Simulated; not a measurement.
# Ag2O2Ni, PBE: a self-consistent calculation at fixed positions

Program: an electronic-structure code (development build), plane waves with its own PAW datasets. The cell is strained, with displaced atoms. It was generated, and needn't be a real material.

## Input

Lengths are in Å, energies in eV and positions fractional. Keys for the starting density, mixing and convergence are left out.

```yaml
crystal:
  lattice:
    - [2.891293, -0.021454, 0.086743]
    - [-1.464227, 2.48825, -0.04495]
    - [-1.212858, 0.831546, 7.710994]
  atoms:
    - { symbol: Ag, position: [0.245531, 0.81189, 0.616025] }
    - { symbol: Ag, position: [0.866367, 0.272608, 0.351485] }
    - { symbol: O, position: [0.40078, 0.65373, 0.120692] }
    - { symbol: O, position: [0.618547, 0.405486, 0.867478] }
    - { symbol: Ni, position: [0.980487, 0.020223, 0.000988] }
kpoints:
  mp_grid: { grid: [7, 7, 3], shift: [0.5, 0.0, 0.0] }
magnetization:
  spin_polarized: true
  magnetic_field: 37.94
scf:
  occupations: { method: fermi_dirac }
hamiltonian:
  pseudopotentials: { kind: paw }
  xc: pbe
basis:
  ecutwfc: 420
```

## Result

- Free energy: -22152.1375 eV per cell, -4430.4275 eV per atom (its zero depends on the PAW datasets)
- Energy extrapolated to zero smearing: -22152.1076 eV per cell
- Valence electrons: 68
- k-points at the start of the run: 74
- Spin: collinear
- Total spin moment of the cell: about 0.8 μB

Electrons near each atom are the smooth valence density's integral over a sphere (radii in Å: Ag 1.40, O 0.95, Ni 1.38). The spheres may overlap, only waves up to 11 Å⁻¹ are summed, and the values aren't ionic charges. The spin moments are the program's own, from other spheres that don't overlap.

| Atom | Electrons | Spin moment, μB |
|---|---|---|
| Ag 1 | 18.17 | 0.00 |
| Ag 2 | 18.25 | 0.00 |
| O 3 | 5.73 | 0.06 |
| O 4 | 5.62 | 0.06 |
| Ni 5 | 18.79 | 0.56 |

Long-wave Fourier components of the smooth valence density, as the integral over the cell of the density times exp(-iG·r), in electrons:

| h k l | d, Å | Re | Im |
|---|---|---|---|
| 0 0 1 | 7.744 | 1.31 | -2.23 |
| 0 0 2 | 3.872 | 12.2 | -0.70 |
| 0 0 3 | 2.581 | 23.6 | 4.46 |
| 1 -1 -1 | 2.482 | 11.9 | 1.71 |
| 1 -1 0 | 2.481 | -6.17 | 4.73 |
| 1 0 0 | 2.478 | 13.7 | -0.90 |
| 0 1 0 | 2.463 | 9.27 | -1.22 |
| 0 1 1 | 2.422 | -4.95 | 1.19 |
| 1 0 -1 | 2.399 | -6.31 | 10.1 |
| 1 0 1 | 2.324 | 12.9 | -0.62 |
| 0 1 -1 | 2.279 | 16.5 | -4.41 |
| 1 -1 -2 | 2.261 | 14.6 | -0.49 |
| 1 -1 1 | 2.260 | 35.0 | 3.94 |
| 0 1 2 | 2.186 | 34.2 | -3.21 |

This state isn't known to be the ground state.
